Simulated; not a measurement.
# ThSi2Os2, PBE: a self-consistent calculation at fixed positions

Program: an electronic-structure code (development build), plane waves with its own PAW datasets. The cell is a known structure type with other elements put in, at an estimated volume. It was generated, and needn't be a real material.

## Input

Lengths are in Å, energies in eV and positions fractional. Keys for the starting density, mixing and convergence are left out.

```yaml
crystal:
  lattice:
    - [0.0, 4.137631, 0.0]
    - [4.137631, 0.0, 0.0]
    - [2.068816, 2.068816, -4.855995]
  atoms:
    - { symbol: Th, position: [0.0, 0.0, 0.0] }
    - { symbol: Si, position: [0.3783, 0.3783, 0.2434] }
    - { symbol: Si, position: [0.6217, 0.6217, 0.7566] }
    - { symbol: Os, position: [0.75, 0.25, 0.5], spin: 2, spin_axis: [-0.26305, -0.12846, 0.95619] }
    - { symbol: Os, position: [0.25, 0.75, 0.5], spin: 2, spin_axis: [0.7917, 0.52101, 0.31898] }
kpoints:
  mp_grid: { grid: [5, 5, 4], shift: [0.0, 0.0, 0.5] }
magnetization:
  noncollinear: true
  spin_orbit: false
scf:
  occupations: { method: fermi_dirac }
hamiltonian:
  pseudopotentials: { kind: paw }
  xc: pbe
basis:
  ecutwfc: 420
```

## Result

- Free energy: -37278.0179 eV per cell, -7455.6036 eV per atom (its zero depends on the PAW datasets)
- Energy extrapolated to zero smearing: -37277.9765 eV per cell
- Valence electrons: 52
- k-points at the start of the run: 30
- Spin: spinor wavefunctions, with every site's spin moment under 0.01 μB

Electrons near each atom are the smooth valence density's integral over a sphere (radii in Å: Th 1.40, Si 1.40, Os 1.40). The spheres may overlap, only waves up to 11 Å⁻¹ are summed, and the values aren't ionic charges.

| Atom | Electrons |
|---|---|
| Th 1 | 8.62 |
| Si 2 | 4.19 |
| Si 3 | 4.19 |
| Os 4 | 15.19 |
| Os 5 | 15.19 |

Long-wave Fourier components of the smooth valence density, as its integral over the cell times exp(-iG·r), in electrons:

| h k l | d, Å | Re | Im |
|---|---|---|---|
| 0 0 1 | 4.856 | -17.8 | 0.00 |
| 0 1 0 | 3.807 | 3.09 | 0.00 |
| 1 0 0 | 3.807 | 3.09 | 0.00 |
| 0 1 1 | 3.807 | 3.09 | 0.00 |
| 1 0 1 | 3.807 | 3.09 | 0.00 |
| 1 -1 0 | 2.926 | -12.1 | 0.00 |
| 1 1 1 | 2.926 | -12.1 | 0.00 |
| 0 1 2 | 2.550 | 3.38 | 0.00 |
| 1 0 -1 | 2.550 | 3.38 | 0.00 |
| 0 1 -1 | 2.550 | 3.38 | 0.00 |
| 1 0 2 | 2.550 | 3.38 | 0.00 |
| 1 1 0 | 2.506 | 17.1 | 0.00 |
| 1 1 2 | 2.506 | 17.1 | 0.00 |
| 1 -1 1 | 2.506 | 17.1 | 0.00 |

This state isn't known to be the ground state.
